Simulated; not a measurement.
# Sc3GaN, a composed functional: a self-consistent calculation at fixed positions

Program: an electronic-structure code (development build), plane waves with its own PAW datasets. The cell is a known structure type with other elements put in, at an estimated volume. It was generated, and needn't be a real material.

## Input

Lengths are in Å, energies in eV and positions fractional. Keys for the starting density, mixing and convergence are left out.

```yaml
crystal:
  lattice:
    - [4.584412, 0.0, 0.0]
    - [0.0, 4.584412, 0.0]
    - [0.0, 0.0, 4.584412]
  atoms:
    - { symbol: Sc, position: [0.0, 0.5, 0.5] }
    - { symbol: Sc, position: [0.5, 0.0, 0.5] }
    - { symbol: Sc, position: [0.5, 0.5, 0.0] }
    - { symbol: Ga, position: [0.5, 0.5, 0.5] }
    - { symbol: "N", position: [0.0, 0.0, 0.0] }
kpoints:
  mp_grid: { grid: [4, 4, 4], shift: [0.5, 0.5, 0.5] }
magnetization:
  spin_polarized: false
scf:
  occupations: { method: fermi_dirac, width: 0.0622 }
  lower_state_search: "off"
hamiltonian:
  pseudopotentials: { kind: paw }
  xc: { exchange: r2scan, correlation: pbesol }
basis:
  ecutwfc: 500
```

## Result

- Free energy: -10607.5594 eV per cell, -2121.5119 eV per atom (its zero depends on the PAW datasets)
- Energy extrapolated to zero smearing: -10607.5418 eV per cell
- Valence electrons: 51
- k-points at the start of the run: 4
- Spin: not polarised

Electrons near each atom are the smooth valence density's integral over a sphere (radii in Å: Sc 1.40, Ga 1.40, N 1.02). The spheres may overlap, only waves up to 11 Å⁻¹ are summed, and the values aren't ionic charges.

| Atom | Electrons |
|---|---|
| Sc 1 | 9.74 |
| Sc 2 | 9.74 |
| Sc 3 | 9.74 |
| Ga 4 | 13.44 |
| N 5 | 4.32 |

Long-wave Fourier components of the smooth valence density, as its integral over the cell times exp(-iG·r), in electrons:

| h k l | d, Å | Re | Im |
|---|---|---|---|
| 0 0 1 | 4.584 | -15.2 | 0.00 |
| 0 1 0 | 4.584 | -15.2 | 0.00 |
| 1 0 0 | 4.584 | -15.2 | 0.00 |
| 0 1 1 | 3.242 | 6.77 | 0.00 |
| 0 1 -1 | 3.242 | 6.77 | 0.00 |
| 1 0 1 | 3.242 | 6.77 | 0.00 |
| 1 0 -1 | 3.242 | 6.77 | 0.00 |
| 1 1 0 | 3.242 | 6.77 | 0.00 |
| 1 -1 0 | 3.242 | 6.77 | 0.00 |
| 1 1 1 | 2.647 | 11.5 | 0.00 |
| 1 1 -1 | 2.647 | 11.5 | 0.00 |
| 1 -1 1 | 2.647 | 11.5 | 0.00 |
| 1 -1 -1 | 2.647 | 11.5 | 0.00 |
| 0 0 2 | 2.292 | 24.4 | 0.00 |

This state isn't known to be the ground state.
